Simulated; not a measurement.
# O8Lu2V2, a composed functional +U: a self-consistent calculation at fixed positions

Program: an electronic-structure code (development build), plane waves with its own PAW datasets. The cell is strained, with displaced atoms. It was generated, and needn't be a real material.

## Input

Lengths are in Å, energies in eV and positions fractional. Keys for the starting density, mixing and convergence are left out.

```yaml
crystal:
  lattice:
    - [-3.46972123, 3.4358423, 3.04424617]
    - [3.50129668, -3.52830654, 3.18471761]
    - [3.55261926, 3.61120457, -3.14895931]
  atoms:
    - { symbol: O, position: [0.52342829, 0.33013893, 0.18338146] }
    - { symbol: O, position: [0.1055848, 0.43492055, 0.34755322] }
    - { symbol: O, position: [0.19222949, 0.37018571, 0.84241158] }
    - { symbol: O, position: [0.11323966, 0.81728306, 0.70638261] }
    - { symbol: O, position: [0.22826261, 0.90802414, 0.32554197] }
    - { symbol: O, position: [0.65339071, 0.4420896, 0.80103264] }
    - { symbol: O, position: [0.59642477, 0.89374165, 0.69995213] }
    - { symbol: O, position: [0.65508389, 0.84908222, 0.16946658] }
    - { symbol: Lu, position: [0.95810433, 0.97241088, 0.9696047] }
    - { symbol: Lu, position: [0.74512569, 0.24615167, 0.49680038] }
    - { symbol: V, position: [0.48355333, 0.48869576, 0.00091406], spin: 2.0 }
    - { symbol: V, position: [0.25150503, 0.74442153, 0.49564525], spin: 2.0 }
kpoints:
  mp_grid: { grid: [4, 4, 4], shift: [0.0, 0.0, 0.5] }
magnetization:
  spin_polarized: true
scf:
  occupations: { method: fermi_dirac }
hamiltonian:
  pseudopotentials: { kind: paw }
  xc:
    exchange: { pbe: { weight: 1.0, kappa: 0.979, mu: 0.2787 } }
    correlation: lda
  hubbard:
    projectors: all-electron-ortho-atomic
    sites: [{ species: V, l: d, u_eff: 6.64 }]
basis:
  ecutwfc: 420
```

## Result

- Free energy: -40356.5717 eV per cell, -3363.0476 eV per atom (its zero depends on the PAW datasets)
- Energy extrapolated to zero smearing: -40356.5717 eV per cell
- Valence electrons: 124
- k-points at the start of the run: 32
- Spin: collinear, with every site's spin moment under 0.01 μB

Electrons near each atom are the smooth valence density's integral over a sphere (radii in Å: O 0.95, Lu 1.40, V 1.40). The spheres may overlap, only waves up to 11 Å⁻¹ are summed, and the values aren't ionic charges.

| Atom | Electrons |
|---|---|
| O 1 | 5.85 |
| O 2 | 6.13 |
| O 3 | 6.34 |
| O 4 | 5.83 |
| O 5 | 5.89 |
| O 6 | 5.81 |
| O 7 | 5.95 |
| O 8 | 5.85 |
| Lu 9 | 22.98 |
| Lu 10 | 22.82 |
| V 11 | 16.46 |
| V 12 | 16.60 |

Long-wave Fourier components of the smooth valence density, as its integral over the cell times exp(-iG·r), in electrons:

| h k l | d, Å | Re | Im |
|---|---|---|---|
| 0 0 1 | 5.044 | 0.44 | 4.38 |
| 1 -1 0 | 4.925 | -0.69 | 1.76 |
| 0 1 -1 | 4.736 | 8.69 | 6.33 |
| 0 1 0 | 4.692 | 8.24 | -4.53 |
| 1 0 -1 | 4.643 | 7.29 | -6.26 |
| 1 0 0 | 4.597 | 3.94 | 10.3 |
| 1 -1 -1 | 3.526 | 60.9 | -2.69 |
| 1 -1 1 | 3.522 | 61.0 | 7.29 |
| 1 1 -1 | 3.113 | -2.11 | 5.13 |
| 0 1 -2 | 2.858 | 0.32 | -6.57 |
| 1 0 -2 | 2.839 | 1.35 | -3.32 |
| 0 1 1 | 2.830 | 2.01 | 8.44 |
| 1 -2 1 | 2.826 | 3.64 | 7.05 |
| 1 -2 0 | 2.818 | 6.45 | -5.41 |

This state isn't known to be the ground state.
